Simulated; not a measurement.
# KTe, PBEsol: a self-consistent calculation at fixed positions

Program: an electronic-structure code (development build), plane waves with its own PAW datasets. The cell is a known structure type with other elements put in, at an estimated volume. It was generated, and needn't be a real material.

## Input

Lengths are in Å, energies in eV and positions fractional. Keys for the starting density, mixing and convergence are left out.

```yaml
crystal:
  lattice:
    - [0.0, 3.331417, 3.331417]
    - [3.331417, 0.0, 3.331417]
    - [3.331417, 3.331417, 0.0]
  atoms:
    - { symbol: K, position: [0.0, 0.0, 0.0] }
    - { symbol: Te, position: [0.5, 0.5, 0.5] }
kpoints:
  mp_grid: { grid: [5, 5, 5], shift: [0.0, 0.0, 0.0] }
magnetization:
  spin_polarized: false
scf:
  occupations: { method: methfessel_paxton, width: 0.0873 }
  lower_state_search: "off"
hamiltonian:
  pseudopotentials: { kind: paw }
  xc: pbesol
basis:
  ecutwfc: 420
```

## Result

- Free energy: -8418.1254 eV per cell, -4209.0627 eV per atom (its zero depends on the PAW datasets)
- Energy extrapolated to zero smearing: -8418.1245 eV per cell
- Valence electrons: 25
- k-points at the start of the run: 10
- Spin: not polarised

Electrons near each atom are the smooth valence density's integral over a sphere (radii in Å: K 1.40, Te 1.40). The spheres may overlap, only waves up to 11 Å⁻¹ are summed, and the values aren't ionic charges.

| Atom | Electrons |
|---|---|
| K 1 | 7.89 |
| Te 2 | 14.03 |

Long-wave Fourier components of the smooth valence density, as its integral over the cell times exp(-iG·r), in electrons:

| h k l | d, Å | Re | Im |
|---|---|---|---|
| 0 1 0 | 3.847 | -5.23 | 0.00 |
| 1 0 0 | 3.847 | -5.23 | 0.00 |
| 1 1 1 | 3.847 | -5.23 | 0.00 |
| 0 0 1 | 3.847 | -5.23 | 0.00 |
| 0 1 1 | 3.331 | 15.7 | 0.00 |
| 1 0 1 | 3.331 | 15.7 | 0.00 |
| 1 1 0 | 3.331 | 15.7 | 0.00 |
| 1 -1 0 | 2.356 | 11.2 | 0.00 |
| 0 1 -1 | 2.356 | 11.2 | 0.00 |
| 1 0 -1 | 2.356 | 11.2 | 0.00 |
| 1 2 1 | 2.356 | 11.2 | 0.00 |
| 2 1 1 | 2.356 | 11.2 | 0.00 |
| 1 1 2 | 2.356 | 11.2 | 0.00 |
| 0 2 1 | 2.009 | -3.03 | 0.00 |

This state isn't known to be the ground state.
